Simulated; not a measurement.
# ZnF6Sn, a composed functional: a self-consistent calculation at fixed positions

Program: an electronic-structure code (development build), plane waves with its own PAW datasets. The cell is strained, with displaced atoms. It was generated, and needn't be a real material.

## Input

Lengths are in Å, energies in eV and positions fractional. Keys for the starting density, mixing and convergence are left out.

```yaml
crystal:
  lattice:
    - [5.118816, 0.04254, 0.023443]
    - [-2.522567, 4.398229, 0.022443]
    - [-2.526452, 1.486689, 4.572477]
  atoms:
    - { symbol: Zn, position: [0.450628, 0.492972, 0.473032] }
    - { symbol: F, position: [0.438797, 0.980409, 0.231001] }
    - { symbol: F, position: [0.016593, 0.183524, 0.26971] }
    - { symbol: F, position: [0.832577, 0.584269, 0.220629] }
    - { symbol: F, position: [0.586385, 0.016908, 0.756224] }
    - { symbol: F, position: [0.983829, 0.808932, 0.763118] }
    - { symbol: F, position: [0.207649, 0.438964, 0.750416] }
    - { symbol: Sn, position: [0.009428, 0.989428, 0.04022] }
kpoints:
  mp_grid: { grid: [4, 4, 4], shift: [0.0, 0.5, 0.5] }
magnetization:
  spin_polarized: false
scf:
  occupations: { method: fermi_dirac, width: 0.0217 }
  lower_state_search: "off"
hamiltonian:
  pseudopotentials: { kind: paw }
  xc:
    exchange: { pbe: { weight: 1.0, kappa: 0.503, mu: 0.1408 } }
    correlation: lyp
basis:
  ecutwfc: 420
```

## Result

- Free energy: -14033.1023 eV per cell, -1754.1378 eV per atom (its zero depends on the PAW datasets)
- Energy extrapolated to zero smearing: -14033.1023 eV per cell
- Valence electrons: 68
- k-points at the start of the run: 32
- Spin: not polarised

Electrons near each atom are the smooth valence density's integral over a sphere (radii in Å: Zn 1.40, F 0.96, Sn 1.40). The spheres may overlap, only waves up to 11 Å⁻¹ are summed, and the values aren't ionic charges.

| Atom | Electrons |
|---|---|
| Zn 1 | 10.63 |
| F 2 | 6.69 |
| F 3 | 6.72 |
| F 4 | 6.80 |
| F 5 | 6.66 |
| F 6 | 6.67 |
| F 7 | 6.64 |
| Sn 8 | 13.29 |

Long-wave Fourier components of the smooth valence density, as the integral over the cell of the density times exp(-iG·r), in electrons:

| h k l | d, Å | Re | Im |
|---|---|---|---|
| 0 0 1 | 4.572 | 2.35 | -3.87 |
| 1 0 0 | 4.262 | 6.96 | -3.24 |
| 1 -1 -1 | 4.188 | 4.99 | -2.79 |
| 0 1 0 | 4.187 | 6.43 | 1.32 |
| 0 1 1 | 3.740 | 13.4 | 1.35 |
| 1 0 -1 | 3.713 | 13.2 | 4.88 |
| 1 -1 0 | 3.702 | 13.1 | 2.00 |
| 1 0 1 | 2.739 | 17.4 | 1.36 |
| 1 -1 -2 | 2.704 | 21.4 | -0.59 |
| 0 1 -1 | 2.689 | 18.4 | 3.39 |
| 1 1 0 | 2.572 | 1.46 | 4.84 |
| 2 -1 -1 | 2.559 | 3.19 | 3.22 |
| 1 -2 -1 | 2.535 | -0.44 | 0.84 |
| 0 1 2 | 2.347 | -4.09 | -4.74 |

This state isn't known to be the ground state.
